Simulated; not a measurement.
# PY, r2SCAN: a self-consistent calculation at fixed positions

Program: an electronic-structure code (development build), plane waves with its own PAW datasets. The cell is a known structure type with other elements put in, at an estimated volume, with no exact symmetry. It was generated, and needn't be a real material.

## Input

Lengths are in Å, energies in eV and positions fractional. Keys for the starting density, mixing and convergence are left out.

```yaml
crystal:
  lattice:
    - [-0.00623615, 2.8732722, 2.88664027]
    - [2.87040675, -0.00079109, 2.88119521]
    - [2.87572599, 2.87314639, -0.00611034]
  atoms:
    - { symbol: P, position: [0.939069, 0.021399, 0.91146] }
    - { symbol: "Y", position: [0.492394, 0.443054, 0.526688] }
kpoints:
  mp_grid: { grid: [5, 5, 5], shift: [0.0, 0.5, 0.5] }
magnetization:
  spin_polarized: false
scf:
  occupations: { method: fermi_dirac }
  lower_state_search: "off"
hamiltonian:
  pseudopotentials: { kind: paw }
  xc: r2scan
basis:
  ecutwfc: 500
```

## Result

- Free energy: -4621.9125 eV per cell, -2310.9562 eV per atom (its zero depends on the PAW datasets)
- Energy extrapolated to zero smearing: -4621.9124 eV per cell
- Valence electrons: 16
- k-points at the start of the run: 63
- Spin: not polarised

Electrons near each atom are the smooth valence density's integral over a sphere (radii in Å: P 1.39, Y 1.40). The spheres may overlap, only waves up to 11 Å⁻¹ are summed, and the values aren't ionic charges.

| Atom | Electrons |
|---|---|
| P 1 | 4.74 |
| Y 2 | 8.92 |

Long-wave Fourier components of the smooth valence density, as its integral over the cell times exp(-iG·r), in electrons:

| h k l | d, Å | Re | Im |
|---|---|---|---|
| 1 0 0 | 3.329 | -3.69 | 0.60 |
| 0 0 1 | 3.329 | -3.81 | 2.25 |
| 0 1 0 | 3.320 | -3.17 | -2.38 |
| 1 1 1 | 3.319 | -4.09 | 0.32 |
| 1 1 0 | 2.887 | 6.29 | 2.40 |
| 0 1 1 | 2.876 | 6.46 | 1.66 |
| 1 0 1 | 2.874 | 5.80 | 0.81 |
| 1 0 -1 | 2.042 | 3.26 | 0.57 |
| 0 1 -1 | 2.037 | 2.77 | 1.24 |
| 2 1 1 | 2.036 | 2.89 | 1.13 |
| 1 2 1 | 2.034 | 2.71 | 1.87 |
| 1 -1 0 | 2.033 | 3.02 | -0.71 |
| 1 1 2 | 2.033 | 2.96 | 0.53 |
| 1 1 -1 | 1.742 | -1.82 | -1.17 |

This state isn't known to be the ground state.
